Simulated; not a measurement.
# Bi2Na2Eu2, a composed functional: a self-consistent calculation at fixed positions

Program: an electronic-structure code (development build), plane waves with its own PAW datasets. The cell is a known structure type with other elements put in, then strained and with its atoms displaced. It was generated, and needn't be a real material.

## Input

Lengths are in Å, energies in eV and positions fractional. Keys for the starting density, mixing and convergence are left out.

```yaml
crystal:
  lattice:
    - [4.766389, 0.028997, 0.169558]
    - [-2.358082, 4.515497, -0.163043]
    - [0.282968, -0.150817, 8.168426]
  atoms:
    - { symbol: Bi, position: [0.327725, 0.667427, 0.252291] }
    - { symbol: Bi, position: [0.684448, 0.360299, 0.745622] }
    - { symbol: Na, position: [0.313476, 0.648143, 0.772111] }
    - { symbol: Na, position: [0.673671, 0.347537, 0.238434] }
    - { symbol: Eu, position: [0.015811, 0.99839, 0.004801] }
    - { symbol: Eu, position: [0.00467, 0.021069, 0.488192] }
kpoints:
  mp_grid: { grid: [4, 4, 3], shift: [0.0, 0.5, 0.5] }
magnetization:
  spin_polarized: false
scf:
  occupations: { method: methfessel_paxton, width: 0.0885 }
  lower_state_search: "off"
hamiltonian:
  pseudopotentials: { kind: paw }
  xc: { exchange: { b88: 0.37, rpw86: 0.63 }, correlation: lyp }
basis:
  ecutwfc: 420
```

## Result

- Free energy: -45497.3965 eV per cell, -7582.8994 eV per atom (its zero depends on the PAW datasets)
- Energy extrapolated to zero smearing: -45497.3883 eV per cell
- Valence electrons: 82
- k-points at the start of the run: 24
- Spin: not polarised

Electrons near each atom are the smooth valence density's integral over a sphere (radii in Å: Bi 1.40, Na 1.40, Eu 1.40). The spheres may overlap, only waves up to 11 Å⁻¹ are summed, and the values aren't ionic charges.

| Atom | Electrons |
|---|---|
| Bi 1 | 13.07 |
| Bi 2 | 13.06 |
| Na 3 | 8.51 |
| Na 4 | 8.49 |
| Eu 5 | 14.76 |
| Eu 6 | 14.74 |

Long-wave Fourier components of the smooth valence density, as its integral over the cell times exp(-iG·r), in electrons:

| h k l | d, Å | Re | Im |
|---|---|---|---|
| 0 0 1 | 8.149 | 1.26 | -1.66 |
| 0 1 0 | 4.527 | 3.73 | -0.57 |
| 1 0 0 | 4.235 | 8.89 | -1.48 |
| 1 -1 0 | 4.188 | 6.65 | -0.79 |
| 0 0 2 | 4.075 | -11.5 | 1.74 |
| 0 1 -1 | 4.020 | -5.62 | 5.05 |
| 0 1 1 | 3.898 | 4.26 | -0.68 |
| 1 -1 1 | 3.850 | 4.37 | -2.63 |
| 1 0 1 | 3.830 | -5.52 | -1.38 |
| 1 0 -1 | 3.690 | 4.12 | -1.38 |
| 1 -1 -1 | 3.611 | -4.71 | -1.19 |
| 0 1 -2 | 3.085 | 39.2 | -2.24 |
| 1 -1 2 | 3.043 | 30.3 | 1.09 |
| 1 0 2 | 3.006 | 34.7 | -0.78 |

A later search on this cell and these settings reached a state 2.0 meV per atom lower, so the state above isn't the ground state.
